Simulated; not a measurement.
# Li3BrPt, a composed functional: a self-consistent calculation at fixed positions

Program: an electronic-structure code (development build), plane waves with its own PAW datasets. The cell is a known structure type with other elements put in, then strained and with its atoms displaced. It was generated, and needn't be a real material.

## Input

Lengths are in Å, energies in eV and positions fractional. Keys for the starting density, mixing and convergence are left out.

```yaml
crystal:
  lattice:
    - [4.394628, 0.08822, 0.037831]
    - [0.08822, 4.243971, -0.036535]
    - [0.037831, -0.036535, 4.325383]
  atoms:
    - { symbol: Li, position: [0.499895, 0.998909, 0.009174] }
    - { symbol: Li, position: [0.991115, 0.476816, 0.973435] }
    - { symbol: Li, position: [0.0045, 0.996953, 0.514847] }
    - { symbol: Br, position: [0.503591, 0.490705, 0.499164] }
    - { symbol: Pt, position: [0.000503, 0.993446, 0.985134] }
kpoints:
  mp_grid: { grid: [3, 3, 3], shift: [0, 0, 0] }
magnetization:
  spin_polarized: false
scf:
  occupations: { method: fermi_dirac }
hamiltonian:
  pseudopotentials: { kind: paw }
  xc:
    exchange: pbe
    correlation: pbe
    exx: { coeff: 0.456, omega: 0.294 }
basis:
  ecutwfc: 420
```

## Result

The hybrid ran on the mesh above. Its free energy and density were then corrected to a 4×4×4 mesh, by adding the change that a PBE run showed between the two meshes.

- Free energy: -15929.8551 eV per cell, -3185.9710 eV per atom (its zero depends on the PAW datasets)
- Valence electrons: 34
- k-points at the start of the run: 14
- Spin: not polarised

Electrons near each atom are the smooth valence density's integral over a sphere (radii in Å: Li 1.40, Br 1.40, Pt 1.40). The spheres may overlap, only waves up to 11 Å⁻¹ are summed, and the values aren't ionic charges.

| Atom | Electrons |
|---|---|
| Li 1 | 3.38 |
| Li 2 | 3.78 |
| Li 3 | 3.69 |
| Br 4 | 6.07 |
| Pt 5 | 17.47 |

Long-wave Fourier components of the smooth valence density, as its integral over the cell times exp(-iG·r), in electrons:

| h k l | d, Å | Re | Im |
|---|---|---|---|
| 1 0 0 | 4.391 | 11.9 | 0.12 |
| 0 0 1 | 4.324 | 11.8 | 1.77 |
| 0 1 0 | 4.241 | 11.8 | 0.04 |
| 1 1 0 | 3.115 | 12.7 | 0.13 |
| 1 0 1 | 3.109 | 12.6 | 1.75 |
| 0 1 -1 | 3.055 | 12.4 | -0.51 |
| 1 0 -1 | 3.054 | 12.4 | -1.62 |
| 0 1 1 | 3.002 | 12.1 | 1.15 |
| 1 -1 0 | 2.990 | 12.1 | -0.62 |
| 1 1 -1 | 2.528 | 2.20 | -0.90 |
| 1 1 1 | 2.527 | 2.25 | 0.78 |
| 1 -1 1 | 2.488 | 2.15 | 0.82 |
| 1 -1 -1 | 2.432 | 2.03 | -0.79 |
| 2 0 0 | 2.196 | 13.4 | -0.01 |

This state isn't known to be the ground state.
